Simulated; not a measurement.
# PtPb6Ca, HSE06: a self-consistent calculation at fixed positions

Program: an electronic-structure code (development build), plane waves with its own PAW datasets. The cell is a known structure type with other elements put in, then strained and with its atoms displaced. It was generated, and needn't be a real material.

## Input

Lengths are in Å, energies in eV and positions fractional. Keys for the starting density, mixing and convergence are left out.

```yaml
crystal:
  lattice:
    - [6.80059, -0.024745, -0.183589]
    - [-3.421725, 5.813331, 0.101582]
    - [-3.58005, 1.956651, 6.456324]
  atoms:
    - { symbol: Pt, position: [0.011036, 0.003456, 0.995587] }
    - { symbol: Pb, position: [0.258616, 0.087822, 0.819173] }
    - { symbol: Pb, position: [0.905483, 0.352026, 0.80874] }
    - { symbol: Pb, position: [0.643622, 0.743872, 0.795993] }
    - { symbol: Pb, position: [0.75469, 0.909568, 0.206029] }
    - { symbol: Pb, position: [0.112617, 0.64736, 0.22562] }
    - { symbol: Pb, position: [0.363267, 0.24687, 0.213842] }
    - { symbol: Ca, position: [0.488749, 0.496096, 0.493823] }
kpoints:
  mp_grid: { grid: [2, 2, 2], shift: [0, 0, 0] }
magnetization:
  spin_polarized: false
scf:
  occupations: { method: gaussian, width: 0.0348 }
hamiltonian:
  pseudopotentials: { kind: paw }
  xc: hse06
basis:
  ecutwfc: 420
```

## Result

The hybrid ran on the mesh above. Its free energy and density were then corrected to a 3×3×3 mesh, by adding the change that a PBE run showed between the two meshes.

- Free energy: -85798.0608 eV per cell, -10724.7576 eV per atom (its zero depends on the PAW datasets)
- Valence electrons: 112
- k-points at the start of the run: 8
- Spin: not polarised

Electrons near each atom are the smooth valence density's integral over a sphere (radii in Å: Pt 1.40, Pb 1.40, Ca 1.40). The spheres may overlap, only waves up to 11 Å⁻¹ are summed, and the values aren't ionic charges.

| Atom | Electrons |
|---|---|
| Pt 1 | 18.09 |
| Pb 2 | 12.22 |
| Pb 3 | 12.22 |
| Pb 4 | 12.15 |
| Pb 5 | 12.07 |
| Pb 6 | 12.22 |
| Pb 7 | 12.20 |
| Ca 8 | 8.68 |

Long-wave Fourier components of the smooth valence density, as its integral over the cell times exp(-iG·r), in electrons:

| h k l | d, Å | Re | Im |
|---|---|---|---|
| 0 0 1 | 6.354 | 27.9 | -1.40 |
| 1 -1 -1 | 5.697 | 12.0 | -1.97 |
| 0 1 0 | 5.545 | 12.7 | -0.40 |
| 1 0 0 | 5.518 | 10.5 | -2.34 |
| 1 0 -1 | 5.085 | 32.1 | -0.96 |
| 0 1 1 | 4.962 | 31.9 | -2.02 |
| 1 -1 0 | 4.900 | 29.6 | -0.53 |
| 1 -1 -2 | 3.793 | 13.1 | -0.75 |
| 0 1 -1 | 3.677 | 16.3 | -1.88 |
| 1 0 1 | 3.615 | 12.7 | 0.15 |
| 2 -1 -1 | 3.397 | -5.81 | -1.03 |
| 1 -2 -1 | 3.371 | -6.98 | -0.95 |
| 1 1 0 | 3.350 | -3.41 | -0.29 |
| 1 0 -2 | 3.261 | 4.36 | -3.04 |

This state isn't known to be the ground state.
